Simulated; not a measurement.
# Cl, PBE: a self-consistent calculation at fixed positions

Program: an electronic-structure code (development build), plane waves with its own PAW datasets. The system is an isolated atom, molecule or cluster in a periodic box.

## Input

Lengths are in Å, energies in eV and positions fractional. Keys for the starting density, mixing and convergence are left out.

```yaml
crystal:
  lattice:
    - [9.56288, 0.0, 0.0]
    - [0.0, 9.56288, 0.0]
    - [0.0, 0.0, 9.56288]
  atoms:
    - { symbol: Cl, position: [0.5, 0.5, 0.5], spin: 1.0 }
kpoints:
  mp_grid: { grid: [1, 1, 1], shift: [0.0, 0.0, 0.0] }
magnetization:
  spin_polarized: true
scf:
  occupations: { method: fermi_dirac }
hamiltonian:
  pseudopotentials: { kind: paw }
  xc: pbe
basis:
  ecutwfc: 420
```

## Result

- Free energy: -1078.1000 eV per cell, -1078.1000 eV per atom (its zero depends on the PAW datasets)
- Energy extrapolated to zero smearing: -1078.0044 eV per cell
- Valence electrons: 7
- k-points at the start of the run: 1
- Spin: collinear
- Total spin moment of the cell: about 1.0 μB

Electrons near each atom are the smooth valence density's integral over a sphere (radii in Å: Cl 1.28). The spheres may overlap, only waves up to 11 Å⁻¹ are summed, and the values aren't ionic charges. The spin moments are the program's own, from other spheres that don't overlap.

| Atom | Electrons | Spin moment, μB |
|---|---|---|
| Cl 1 | 5.82 | 1.00 |

Long-wave Fourier components of the smooth valence density, as its integral over the cell times exp(-iG·r), in electrons:

| h k l | d, Å | Re | Im |
|---|---|---|---|
| 0 0 1 | 9.563 | -6.50 | 0.00 |
| 0 1 0 | 9.563 | -6.50 | 0.00 |
| 1 0 0 | 9.563 | -6.50 | 0.00 |
| 0 1 1 | 6.762 | 6.04 | 0.00 |
| 0 1 -1 | 6.762 | 6.04 | 0.00 |
| 1 0 1 | 6.762 | 6.04 | 0.00 |
| 1 0 -1 | 6.762 | 6.04 | 0.00 |
| 1 1 0 | 6.762 | 6.04 | 0.00 |
| 1 -1 0 | 6.762 | 6.04 | 0.00 |
| 1 1 1 | 5.521 | -5.61 | 0.00 |
| 1 1 -1 | 5.521 | -5.61 | 0.00 |
| 1 -1 1 | 5.521 | -5.61 | 0.00 |
| 1 -1 -1 | 5.521 | -5.61 | 0.00 |
| 0 0 2 | 4.781 | 5.22 | 0.00 |

This state isn't known to be the ground state.
